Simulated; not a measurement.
# CuO6TeBa2, PBE: a self-consistent calculation at fixed positions

Program: an electronic-structure code (development build), plane waves with its own PAW datasets. The cell is strained, with displaced atoms. It was generated, and needn't be a real material.

## Input

Lengths are in Å, energies in eV and positions fractional. Keys for the starting density, mixing and convergence are left out.

```yaml
crystal:
  lattice:
    - [-0.00159, 5.554665, -0.00758]
    - [5.522537, -0.00159, 0.008369]
    - [2.754004, 2.782396, -4.260853]
  atoms:
    - { symbol: Cu, position: [0.999633, 0.000409, 0.005396] }
    - { symbol: O, position: [0.249315, 0.249777, 0.997448] }
    - { symbol: O, position: [0.261509, 0.750397, 1.8e-05] }
    - { symbol: O, position: [0.767759, 0.730986, 0.988243] }
    - { symbol: O, position: [0.747365, 0.235363, 0.010749] }
    - { symbol: Te, position: [0.502005, 0.515406, 0.980733] }
    - { symbol: O, position: [0.269212, 0.280702, 0.447163] }
    - { symbol: O, position: [0.706891, 0.726134, 0.574504] }
    - { symbol: Ba, position: [0.744815, 0.233284, 0.518612] }
    - { symbol: Ba, position: [0.256234, 0.768035, 0.501977] }
kpoints:
  mp_grid: { grid: [4, 4, 4], shift: [0.5, 0.0, 0.0] }
magnetization:
  spin_polarized: false
scf:
  occupations: { method: fermi_dirac }
  lower_state_search: "off"
hamiltonian:
  pseudopotentials: { kind: paw }
  xc: pbe
basis:
  ecutwfc: 420
```

## Result

- Free energy: -28910.1817 eV per cell, -2891.0182 eV per atom (its zero depends on the PAW datasets)
- Energy extrapolated to zero smearing: -28910.1368 eV per cell
- Valence electrons: 91
- k-points at the start of the run: 32
- Spin: not polarised

Electrons near each atom are the smooth valence density's integral over a sphere (radii in Å: Cu 1.40, O 0.95, Te 1.40, Ba 1.40). The spheres may overlap, only waves up to 11 Å⁻¹ are summed, and the values aren't ionic charges.

| Atom | Electrons |
|---|---|
| Cu 1 | 18.90 |
| O 2 | 5.74 |
| O 3 | 5.80 |
| O 4 | 5.75 |
| O 5 | 5.70 |
| Te 6 | 15.68 |
| O 7 | 5.70 |
| O 8 | 5.91 |
| Ba 9 | 7.45 |
| Ba 10 | 7.45 |

Long-wave Fourier components of the smooth valence density, as its integral over the cell times exp(-iG·r), in electrons:

| h k l | d, Å | Re | Im |
|---|---|---|---|
| 1 0 1 | 4.659 | 2.40 | -1.76 |
| 1 0 0 | 4.648 | 2.15 | -0.01 |
| 0 1 0 | 4.641 | 3.96 | 1.09 |
| 0 1 1 | 4.628 | 0.60 | -0.70 |
| 0 0 1 | 4.261 | 27.9 | 2.34 |
| 1 -1 0 | 3.917 | 26.7 | 1.58 |
| 1 1 1 | 3.915 | 27.0 | -0.53 |
| 1 -1 1 | 2.890 | 20.9 | 1.10 |
| 1 1 0 | 2.883 | 21.0 | -1.37 |
| 1 1 2 | 2.883 | 21.2 | -1.30 |
| 1 -1 -1 | 2.878 | 21.2 | -1.71 |
| 2 0 1 | 2.777 | 19.9 | 2.02 |
| 0 2 1 | 2.761 | 19.8 | -4.42 |
| 1 0 2 | 2.532 | 10.6 | -3.00 |

This state isn't known to be the ground state.
